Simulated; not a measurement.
# PdCu2Na2O6, r2SCAN: a self-consistent calculation at fixed positions

Program: an electronic-structure code (development build), plane waves with its own PAW datasets. The cell is a slab in vacuum. It was generated, and needn't be a real material.

## Input

Lengths are in Å, energies in eV and positions fractional. Keys for the starting density, mixing and convergence are left out.

```yaml
crystal:
  lattice:
    - [5.082075, 0.0, 0.0]
    - [-2.076535, -4.546127, 0.0]
    - [0.0, 0.0, 16.519942]
  atoms:
    - { symbol: Pd, position: [0.234648, 0.249615, 0.210196] }
    - { symbol: Cu, position: [0.560271, 0.901677, 0.205473] }
    - { symbol: Cu, position: [0.914881, 0.589915, 0.207612] }
    - { symbol: Na, position: [0.883194, 0.251009, 0.048444] }
    - { symbol: Na, position: [0.262228, 0.889492, 0.044764] }
    - { symbol: O, position: [0.186158, 0.528945, 0.135282] }
    - { symbol: O, position: [0.968774, 0.307429, 0.272097] }
    - { symbol: O, position: [0.289925, 0.971065, 0.273325] }
    - { symbol: O, position: [0.523064, 0.205942, 0.133975] }
    - { symbol: O, position: [0.954313, 0.94521, 0.148057] }
    - { symbol: O, position: [0.535217, 0.552265, 0.256984] }
kpoints:
  mp_grid: { grid: [4, 4, 1], shift: [0.5, 0.0, 0.0] }
magnetization:
  spin_polarized: false
scf:
  occupations: { method: fermi_dirac }
  lower_state_search: "off"
hamiltonian:
  pseudopotentials: { kind: paw }
  xc: r2scan
basis:
  ecutwfc: 500
```

## Result

- Free energy: -26625.8259 eV per cell, -2420.5296 eV per atom (its zero depends on the PAW datasets)
- Energy extrapolated to zero smearing: -26625.7041 eV per cell
- Valence electrons: 110
- k-points at the start of the run: 8
- Spin: not polarised

Electrons near each atom are the smooth valence density's integral over a sphere (radii in Å: Pd 1.40, Cu 1.40, Na 1.40, O 0.95). The spheres may overlap, only waves up to 11 Å⁻¹ are summed, and the values aren't ionic charges.

| Atom | Electrons |
|---|---|
| Pd 1 | 18.90 |
| Cu 2 | 18.95 |
| Cu 3 | 19.07 |
| Na 4 | 8.48 |
| Na 5 | 8.45 |
| O 6 | 5.70 |
| O 7 | 5.64 |
| O 8 | 5.61 |
| O 9 | 5.66 |
| O 10 | 5.71 |
| O 11 | 5.69 |

Long-wave Fourier components of the smooth valence density, as its integral over the cell times exp(-iG·r), in electrons:

| h k l | d, Å | Re | Im |
|---|---|---|---|
| 0 0 1 | 16.520 | 40.7 | -90.0 |
| 0 0 2 | 8.260 | -51.7 | -49.7 |
| 0 0 3 | 5.507 | -34.8 | 29.3 |
| 1 0 0 | 4.623 | 5.86 | -7.94 |
| 0 1 0 | 4.546 | 4.80 | -3.40 |
| 1 0 1 | 4.452 | 0.00 | -5.52 |
| 1 0 -1 | 4.452 | 10.4 | -1.14 |
| 0 1 1 | 4.383 | 4.76 | -2.97 |
| 0 1 -1 | 4.383 | 6.69 | -1.83 |
| 1 -1 0 | 4.239 | -12.2 | 0.16 |
| 0 0 4 | 4.130 | 26.7 | 25.1 |
| 1 -1 1 | 4.106 | -10.1 | 4.51 |
| 1 -1 -1 | 4.106 | -10.7 | -4.60 |
| 1 0 2 | 4.034 | 1.96 | -3.22 |

This state isn't known to be the ground state.
